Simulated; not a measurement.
# EuF2, PBE +U: a self-consistent calculation at fixed positions

Program: an electronic-structure code (development build), plane waves with its own PAW datasets. The cell is a known structure type with other elements put in, at an estimated volume. It was generated, and needn't be a real material.

## Input

Lengths are in Å, energies in eV and positions fractional. Keys for the starting density, mixing and convergence are left out.

```yaml
crystal:
  lattice:
    - [0.0, 2.93222578, 2.93222578]
    - [2.93222578, 0.0, 2.93222578]
    - [2.93222578, 2.93222578, 0.0]
  atoms:
    - { symbol: Eu, position: [0.0, 0.0, 0.0], spin: 7.0 }
    - { symbol: F, position: [0.25, 0.25, 0.25] }
    - { symbol: F, position: [0.75, 0.75, 0.75] }
kpoints:
  mp_grid: { grid: [5, 5, 5], shift: [0.0, 0.0, 0.0] }
magnetization:
  spin_polarized: true
scf:
  occupations: { method: fermi_dirac, width: 0.0189 }
hamiltonian:
  pseudopotentials: { kind: paw }
  xc: pbe
  hubbard:
    projectors: all-electron-ortho-atomic
    sites: [{ species: Eu, l: f, u_eff: 6.8 }]
basis:
  ecutwfc: 420
```

## Result

- Free energy: -10388.8122 eV per cell, -3462.9374 eV per atom (its zero depends on the PAW datasets)
- Energy extrapolated to zero smearing: -10388.8122 eV per cell
- Valence electrons: 31
- k-points at the start of the run: 10
- Spin: collinear
- Total spin moment of the cell: about 7.0 μB

Electrons near each atom are the smooth valence density's integral over a sphere (radii in Å: Eu 1.40, F 0.96). The spheres may overlap, only waves up to 11 Å⁻¹ are summed, and the values aren't ionic charges. The spin moments are the program's own, from other spheres that don't overlap.

| Atom | Electrons | Spin moment, μB |
|---|---|---|
| Eu 1 | 14.86 | 6.79 |
| F 2 | 6.72 | -0.01 |
| F 3 | 6.72 | -0.01 |

Eigenvalues of the Hubbard occupation matrices (spin up; spin down):

- Eu 1 4f: 1.00 1.00 1.00 1.00 1.00 1.00 1.00; 0.00 0.00 0.00 0.00 0.00 0.00 0.00

Long-wave Fourier components of the smooth valence density, as its integral over the cell times exp(-iG·r), in electrons:

| h k l | d, Å | Re | Im |
|---|---|---|---|
| 0 1 0 | 3.386 | 10.9 | 0.00 |
| 1 0 0 | 3.386 | 10.9 | 0.00 |
| 0 0 1 | 3.386 | 10.9 | 0.00 |
| 1 1 1 | 3.386 | 10.9 | 0.00 |
| 0 1 1 | 2.932 | -1.29 | 0.00 |
| 1 0 1 | 2.932 | -1.29 | 0.00 |
| 1 1 0 | 2.932 | -1.29 | 0.00 |
| 0 1 -1 | 2.073 | 14.8 | 0.00 |
| 1 0 -1 | 2.073 | 14.8 | 0.00 |
| 1 1 2 | 2.073 | 14.8 | 0.00 |
| 1 2 1 | 2.073 | 14.8 | 0.00 |
| 1 -1 0 | 2.073 | 14.8 | 0.00 |
| 2 1 1 | 2.073 | 14.8 | 0.00 |
| 0 2 1 | 1.768 | 4.89 | 0.00 |

This state isn't known to be the ground state.
